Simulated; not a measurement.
# Cs2Cu4I6, LDA: a self-consistent calculation at fixed positions

Program: an electronic-structure code (development build), plane waves with its own PAW datasets. The cell is strained, with displaced atoms. It was generated, and needn't be a real material.

## Input

Lengths are in Å, energies in eV and positions fractional. Keys for the starting density, mixing and convergence are left out.

```yaml
crystal:
  lattice:
    - [5.114942, 6.434168, 0.020582]
    - [5.099146, -6.421519, -0.051025]
    - [0.017597, -0.033145, -5.920642]
  atoms:
    - { symbol: Cs, position: [0.688238, 0.341977, 0.73877] }
    - { symbol: Cs, position: [0.336413, 0.661811, 0.244174] }
    - { symbol: Cu, position: [0.853206, 0.861073, 0.999138] }
    - { symbol: Cu, position: [0.166197, 0.138894, 0.496054] }
    - { symbol: Cu, position: [0.135165, 0.138886, 0.986216] }
    - { symbol: Cu, position: [0.855479, 0.838851, 0.499151] }
    - { symbol: I, position: [0.114259, 0.886336, 0.738847] }
    - { symbol: I, position: [0.855773, 0.123432, 0.254548] }
    - { symbol: I, position: [0.594126, 0.839354, 0.755917] }
    - { symbol: I, position: [0.406991, 0.155318, 0.244279] }
    - { symbol: I, position: [0.827267, 0.603153, 0.245014] }
    - { symbol: I, position: [0.183825, 0.413226, 0.74458] }
kpoints:
  mp_grid: { grid: [3, 3, 3], shift: [0.0, 0.0, 0.0] }
magnetization:
  spin_polarized: false
scf:
  occupations: { method: fermi_dirac }
  lower_state_search: "off"
hamiltonian:
  pseudopotentials: { kind: paw }
  xc: lda
basis:
  ecutwfc: 420
```

## Result

- Free energy: -81374.6596 eV per cell, -6781.2216 eV per atom (its zero depends on the PAW datasets)
- Energy extrapolated to zero smearing: -81374.6596 eV per cell
- Valence electrons: 196
- k-points at the start of the run: 14
- Spin: not polarised

Electrons near each atom are the smooth valence density's integral over a sphere (radii in Å: Cs 1.40, Cu 1.40, I 1.40). The spheres may overlap, only waves up to 11 Å⁻¹ are summed, and the values aren't ionic charges.

| Atom | Electrons |
|---|---|
| Cs 1 | 6.67 |
| Cs 2 | 6.68 |
| Cu 3 | 18.61 |
| Cu 4 | 18.60 |
| Cu 5 | 18.48 |
| Cu 6 | 18.65 |
| I 7 | 15.28 |
| I 8 | 15.13 |
| I 9 | 15.18 |
| I 10 | 15.18 |
| I 11 | 15.22 |
| I 12 | 15.16 |

Long-wave Fourier components of the smooth valence density, as its integral over the cell times exp(-iG·r), in electrons:

| h k l | d, Å | Re | Im |
|---|---|---|---|
| 1 0 0 | 8.007 | 45.6 | 1.62 |
| 0 1 0 | 7.987 | 50.9 | 2.48 |
| 1 -1 0 | 6.428 | 68.8 | -2.95 |
| 0 0 1 | 5.920 | -0.69 | 1.03 |
| 1 1 0 | 5.107 | -28.6 | 2.20 |
| 0 1 1 | 4.783 | -14.1 | -0.74 |
| 1 0 -1 | 4.766 | -19.0 | 0.19 |
| 1 0 1 | 4.755 | 20.4 | 5.22 |
| 0 1 -1 | 4.730 | 17.2 | -0.60 |
| 1 -1 -1 | 4.379 | 17.8 | 2.16 |
| 1 -1 1 | 4.330 | -17.1 | 9.71 |
| 2 0 0 | 4.003 | -30.9 | 2.82 |
| 0 2 0 | 3.994 | -18.3 | -2.71 |
| 2 -1 0 | 3.955 | 38.3 | -7.28 |

This state isn't known to be the ground state.
